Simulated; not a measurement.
# Ti2As2Er2, r2SCAN: a self-consistent calculation at fixed positions

Program: an electronic-structure code (development build), plane waves with its own PAW datasets. The cell is a known structure type with other elements put in, at an estimated volume. It was generated, and needn't be a real material.

## Input

Lengths are in Å, energies in eV and positions fractional. Keys for the starting density, mixing and convergence are left out.

```yaml
crystal:
  lattice:
    - [4.07280638, 0.0, 0.0]
    - [0.0, 4.07280638, 0.0]
    - [0.0, 0.0, 7.65971453]
  atoms:
    - { symbol: Ti, position: [0.75, 0.25, 0.0] }
    - { symbol: Ti, position: [0.25, 0.75, 0.0] }
    - { symbol: As, position: [0.25, 0.25, 0.2491] }
    - { symbol: As, position: [0.75, 0.75, 0.7509] }
    - { symbol: Er, position: [0.25, 0.25, 0.6569] }
    - { symbol: Er, position: [0.75, 0.75, 0.3431] }
kpoints:
  mp_grid: { grid: [5, 5, 3], shift: [0.5, 0.5, 0.0] }
magnetization:
  spin_polarized: false
scf:
  occupations: { method: methfessel_paxton, width: 0.2178 }
hamiltonian:
  pseudopotentials: { kind: paw }
  xc: r2scan
basis:
  ecutwfc: 500
```

## Result

- Free energy: -38937.2571 eV per cell, -6489.5428 eV per atom (its zero depends on the PAW datasets)
- Energy extrapolated to zero smearing: -38937.1916 eV per cell
- Valence electrons: 98
- k-points at the start of the run: 38 (the crystal's symmetry wasn't imposed)
- Spin: not polarised

Electrons near each atom are the smooth valence density's integral over a sphere (radii in Å: Ti 1.40, As 1.40, Er 1.40). The spheres may overlap, only waves up to 11 Å⁻¹ are summed, and the values aren't ionic charges.

| Atom | Electrons |
|---|---|
| Ti 1 | 10.81 |
| Ti 2 | 10.81 |
| As 3 | 14.28 |
| As 4 | 14.28 |
| Er 5 | 20.01 |
| Er 6 | 20.01 |

Long-wave Fourier components of the smooth valence density, as its integral over the cell times exp(-iG·r), in electrons:

| h k l | d, Å | Re | Im |
|---|---|---|---|
| 0 0 1 | 7.660 | -0.28 | 0.00 |
| 0 0 2 | 3.830 | -19.0 | 0.00 |
| 0 1 1 | 3.596 | 4.47 | 0.00 |
| 0 1 -1 | 3.596 | -4.46 | 0.00 |
| 1 0 1 | 3.596 | 4.46 | 0.00 |
| 1 0 -1 | 3.596 | -4.47 | 0.00 |
| 1 1 0 | 2.880 | -34.1 | 0.00 |
| 1 -1 0 | 2.880 | 34.1 | 0.00 |
| 0 1 2 | 2.790 | -25.6 | 0.00 |
| 0 1 -2 | 2.790 | 25.6 | 0.00 |
| 1 0 2 | 2.790 | -25.6 | 0.00 |
| 1 0 -2 | 2.790 | 25.6 | 0.00 |
| 1 1 1 | 2.696 | 28.0 | 0.00 |
| 1 1 -1 | 2.696 | 28.0 | 0.00 |

This state isn't known to be the ground state.
